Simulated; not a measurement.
# N2CLi2, a composed functional: a self-consistent calculation at fixed positions

Program: an electronic-structure code (development build), plane waves with its own PAW datasets. The cell is strained, with displaced atoms. It was generated, and needn't be a real material.

## Input

Lengths are in Å, energies in eV and positions fractional. Keys for the starting density, mixing and convergence are left out.

```yaml
crystal:
  lattice:
    - [0.041768, 3.720887, 0.077626]
    - [3.708336, 0.041768, 0.05826]
    - [1.806568, 1.79008, -4.26711]
  atoms:
    - { symbol: "N", position: [0.161445, 0.159041, 0.707204] }
    - { symbol: "N", position: [0.84201, 0.832253, 0.323784] }
    - { symbol: C, position: [0.981095, 0.99602, 0.010578] }
    - { symbol: Li, position: [0.762485, 0.259475, 0.491624] }
    - { symbol: Li, position: [0.264204, 0.757619, 0.49417] }
kpoints:
  mp_grid: { grid: [3, 3, 3], shift: [0, 0, 0] }
magnetization:
  spin_polarized: false
scf:
  occupations: { method: fermi_dirac }
hamiltonian:
  pseudopotentials: { kind: paw }
  xc:
    exchange: pbe
    correlation: pbe
    exx: { coeff: 0.313, omega: 0.271 }
basis:
  ecutwfc: 420
```

## Result

The hybrid ran on the mesh above. Its free energy and density were then corrected to a 5×5×4 mesh, by adding the change that a PBE run showed between the two meshes.

- Free energy: -1430.3823 eV per cell, -286.0765 eV per atom (its zero depends on the PAW datasets)
- Valence electrons: 20
- k-points at the start of the run: 14
- Spin: not polarised

Electrons near each atom are the smooth valence density's integral over a sphere (radii in Å: N 1.02, C 1.06, Li 1.40). The spheres may overlap, only waves up to 11 Å⁻¹ are summed, and the values aren't ionic charges.

| Atom | Electrons |
|---|---|
| N 1 | 5.16 |
| N 2 | 5.15 |
| C 3 | 4.50 |
| Li 4 | 3.46 |
| Li 5 | 3.45 |

Long-wave Fourier components of the smooth valence density, as the integral over the cell of the density times exp(-iG·r), in electrons:

| h k l | d, Å | Re | Im |
|---|---|---|---|
| 0 0 1 | 4.331 | -4.79 | -0.08 |
| 1 0 0 | 3.469 | 6.55 | 0.25 |
| 0 1 0 | 3.446 | 6.37 | 0.19 |
| 0 1 1 | 3.370 | 7.00 | -0.44 |
| 1 0 1 | 3.366 | 6.90 | -0.40 |
| 1 1 1 | 2.654 | 4.40 | -0.03 |
| 1 -1 0 | 2.597 | 4.25 | 0.04 |
| 1 0 -1 | 2.327 | -3.80 | -0.20 |
| 1 1 0 | 2.316 | 2.34 | -0.30 |
| 0 1 -1 | 2.312 | -3.70 | -0.53 |
| 0 1 2 | 2.244 | -3.39 | 0.65 |
| 1 0 2 | 2.236 | -3.46 | 0.95 |
| 1 -1 -1 | 2.235 | 2.87 | -0.14 |
| 1 -1 1 | 2.220 | 2.68 | 0.32 |

This state isn't known to be the ground state.
